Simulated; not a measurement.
# F6LiV, r2SCAN: a self-consistent calculation at fixed positions

Program: an electronic-structure code (development build), plane waves with its own PAW datasets. The cell is a known structure type with other elements put in, at an estimated volume. It was generated, and needn't be a real material.

## Input

Lengths are in Å, energies in eV and positions fractional. Keys for the starting density, mixing and convergence are left out.

```yaml
crystal:
  lattice:
    - [0.0, 4.00968643, 4.00968643]
    - [4.00968643, 0.0, 4.00968643]
    - [4.00968643, 4.00968643, 0.0]
  atoms:
    - { symbol: F, position: [0.24575, 0.75425, 0.24575] }
    - { symbol: F, position: [0.24575, 0.75425, 0.75425] }
    - { symbol: F, position: [0.75425, 0.24575, 0.75425] }
    - { symbol: F, position: [0.75425, 0.24575, 0.24575] }
    - { symbol: F, position: [0.24575, 0.24575, 0.75425] }
    - { symbol: F, position: [0.75425, 0.75425, 0.24575] }
    - { symbol: Li, position: [0.0, 0.0, 0.0] }
    - { symbol: V, position: [0.5, 0.5, 0.5] }
kpoints:
  mp_grid: { grid: [4, 4, 4], shift: [0.0, 0.0, 0.0] }
magnetization:
  spin_polarized: true
scf:
  occupations: { method: gaussian, width: 0.0158 }
hamiltonian:
  pseudopotentials: { kind: paw }
  xc: r2scan
basis:
  ecutwfc: 500
```

## Result

- Free energy: -7983.7080 eV per cell, -997.9635 eV per atom (its zero depends on the PAW datasets)
- Energy extrapolated to zero smearing: -7983.7080 eV per cell
- Valence electrons: 58
- k-points at the start of the run: 8
- Spin: collinear, with every site's spin moment under 0.01 μB

Electrons near each atom are the smooth valence density's integral over a sphere (radii in Å: F 0.96, Li 1.40, V 1.40). The spheres may overlap, only waves up to 11 Å⁻¹ are summed, and the values aren't ionic charges.

| Atom | Electrons |
|---|---|
| F 1 | 6.61 |
| F 2 | 6.61 |
| F 3 | 6.61 |
| F 4 | 6.61 |
| F 5 | 6.61 |
| F 6 | 6.61 |
| Li 7 | 3.64 |
| V 8 | 11.88 |

Long-wave Fourier components of the smooth valence density, as the integral over the cell of the density times exp(-iG·r), in electrons:

| h k l | d, Å | Re | Im |
|---|---|---|---|
| 0 0 1 | 4.630 | -6.73 | 0.00 |
| 0 1 0 | 4.630 | -6.73 | 0.00 |
| 1 0 0 | 4.630 | -6.73 | 0.00 |
| 1 1 1 | 4.630 | -6.73 | 0.00 |
| 0 1 1 | 4.010 | 23.6 | 0.00 |
| 1 0 1 | 4.010 | 23.6 | 0.00 |
| 1 1 0 | 4.010 | 23.6 | 0.00 |
| 0 1 -1 | 2.835 | -1.16 | 0.00 |
| 1 0 -1 | 2.835 | -1.16 | 0.00 |
| 1 1 2 | 2.835 | -1.16 | 0.00 |
| 1 -1 0 | 2.835 | -1.16 | 0.00 |
| 1 2 1 | 2.835 | -1.16 | 0.00 |
| 2 1 1 | 2.835 | -1.16 | 0.00 |
| 1 1 -1 | 2.418 | -5.32 | 0.00 |

This state isn't known to be the ground state.
